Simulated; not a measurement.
# Cr2O2Br2, r2SCANh: a self-consistent calculation at fixed positions

Program: an electronic-structure code (development build), plane waves with its own PAW datasets. The cell is strained, with displaced atoms. It was generated, and needn't be a real material.

## Input

Lengths are in Å, energies in eV and positions fractional. Keys for the starting density, mixing and convergence are left out.

```yaml
crystal:
  lattice:
    - [3.775449, -0.027746, -0.005724]
    - [-0.023214, 3.179156, 0.000616]
    - [-0.012388, 0.001592, 8.213076]
  atoms:
    - { symbol: Cr, position: [0.243644, 0.268179, 0.102256], spin: 3.0 }
    - { symbol: Cr, position: [0.754435, 0.743775, 0.899412], spin: 3.0 }
    - { symbol: O, position: [0.240115, 0.756573, 0.964416], spin: 0.0 }
    - { symbol: O, position: [0.747894, 0.256094, 0.034523], spin: 0.0 }
    - { symbol: Br, position: [0.243977, 0.755615, 0.317436], spin: 0.0 }
    - { symbol: Br, position: [0.751661, 0.25327, 0.682098], spin: 0.0 }
kpoints:
  mp_grid: { grid: [3, 3, 1], shift: [0, 0, 0] }
magnetization:
  spin_polarized: true
scf:
  occupations: { method: fermi_dirac }
hamiltonian:
  pseudopotentials: { kind: paw }
  xc: r2scanh
basis:
  ecutwfc: 500
```

## Result

The hybrid ran on the mesh above. Its free energy and density were then corrected to a 5×6×3 mesh, by adding the change that an r2SCAN run showed between the two meshes.

- Free energy: -13491.4447 eV per cell, -2248.5741 eV per atom (its zero depends on the PAW datasets)
- Valence electrons: 54
- k-points at the start of the run: 5
- Spin: collinear
- Total spin moment of the cell: about 6.0 μB

Electrons near each atom are the smooth valence density's integral over a sphere (radii in Å: Cr 1.40, O 0.95, Br 1.40). The spheres may overlap, only waves up to 11 Å⁻¹ are summed, and the values aren't ionic charges. The spin moments are the program's own, from other spheres that don't overlap.

| Atom | Electrons | Spin moment, μB |
|---|---|---|
| Cr 1 | 14.09 | 2.39 |
| Cr 2 | 14.14 | 2.37 |
| O 3 | 5.88 | 0.04 |
| O 4 | 5.88 | 0.04 |
| Br 5 | 6.28 | 0.00 |
| Br 6 | 6.27 | 0.00 |

Long-wave Fourier components of the smooth valence density, as its integral over the cell times exp(-iG·r), in electrons:

| h k l | d, Å | Re | Im |
|---|---|---|---|
| 0 0 1 | 8.213 | 27.1 | -0.07 |
| 0 0 2 | 4.106 | 9.84 | -0.03 |
| 1 0 0 | 3.775 | 1.16 | 0.02 |
| 1 0 -1 | 3.434 | 17.0 | 0.15 |
| 1 0 1 | 3.426 | -15.5 | -0.01 |
| 0 1 0 | 3.179 | -1.43 | 0.06 |
| 0 1 1 | 2.965 | -8.84 | 0.45 |
| 0 1 -1 | 2.964 | 6.55 | -0.25 |
| 1 0 -2 | 2.783 | 9.96 | 0.14 |
| 1 0 2 | 2.775 | -9.39 | 0.31 |
| 0 0 3 | 2.738 | 5.39 | 0.18 |
| 0 1 2 | 2.514 | -22.3 | 0.95 |
| 0 1 -2 | 2.513 | 21.5 | -0.66 |
| 1 -1 0 | 2.449 | 4.68 | -0.06 |

This state isn't known to be the ground state. A hybrid can settle in a wrong state on a partly filled d or f shell, so these values are doubtful.
